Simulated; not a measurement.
# S2KW, a composed functional: a self-consistent calculation at fixed positions

Program: an electronic-structure code (development build), plane waves with its own PAW datasets. The cell is a known structure type with other elements put in, at an estimated volume. It was generated, and needn't be a real material.

## Input

Lengths are in Å, energies in eV and positions fractional. Keys for the starting density, mixing and convergence are left out.

```yaml
crystal:
  lattice:
    - [3.688348, 0.0, 0.0]
    - [-1.844174, 3.194203, 0.0]
    - [0.0, -2.129465, 7.190475]
  atoms:
    - { symbol: S, position: [0.276, 0.552, 0.828] }
    - { symbol: S, position: [0.724, 0.448, 0.172] }
    - { symbol: K, position: [0.5, 0.0, 0.5] }
    - { symbol: W, position: [0.0, 0.0, 0.0], spin: 1.0 }
kpoints:
  mp_grid: { grid: [6, 6, 3], shift: [0, 0, 0] }
magnetization:
  spin_polarized: true
scf:
  occupations: { method: fermi_dirac, width: 0.0292 }
hamiltonian:
  pseudopotentials: { kind: paw }
  xc: { exchange: pbe, correlation: pbe, exx: { coeff: 0.136 } }
basis:
  ecutwfc: 420
```

## Result

- Free energy: -13729.1294 eV per cell, -3432.2824 eV per atom (its zero depends on the PAW datasets)
- Energy extrapolated to zero smearing: -13729.1292 eV per cell
- Valence electrons: 35
- k-points at the start of the run: 34
- Spin: collinear
- Total spin moment of the cell: about 0.9 μB

Electrons near each atom are the smooth valence density's integral over a sphere (radii in Å: S 1.32, K 1.40, W 1.40). The spheres may overlap, only waves up to 11 Å⁻¹ are summed, and the values aren't ionic charges. The spin moments are the program's own, from other spheres that don't overlap.

| Atom | Electrons | Spin moment, μB |
|---|---|---|
| S 1 | 5.58 | 0.04 |
| S 2 | 5.58 | 0.04 |
| K 3 | 7.86 | 0.00 |
| W 4 | 12.45 | 0.58 |

Long-wave Fourier components of the smooth valence density, as its integral over the cell times exp(-iG·r), in electrons:

| h k l | d, Å | Re | Im |
|---|---|---|---|
| 0 0 1 | 7.191 | 9.42 | 0.00 |
| 0 0 2 | 3.595 | 10.5 | 0.00 |
| 0 1 -1 | 3.160 | 1.54 | 0.00 |
| 1 0 0 | 3.160 | 1.53 | 0.00 |
| 1 -1 0 | 3.160 | 1.53 | 0.00 |
| 0 1 0 | 3.063 | 7.41 | 0.00 |
| 1 0 -1 | 3.063 | 7.40 | 0.00 |
| 1 -1 1 | 3.063 | 7.40 | 0.00 |
| 0 1 -2 | 2.748 | 14.8 | 0.00 |
| 1 0 1 | 2.748 | 14.8 | 0.00 |
| 1 -1 -1 | 2.748 | 14.8 | 0.00 |
| 0 1 1 | 2.567 | -1.05 | 0.00 |
| 1 0 -2 | 2.567 | -1.07 | 0.00 |
| 1 -1 2 | 2.567 | -1.07 | 0.00 |

A later search on this cell and these settings reached a state 28 meV per atom lower, so the state above isn't the ground state.
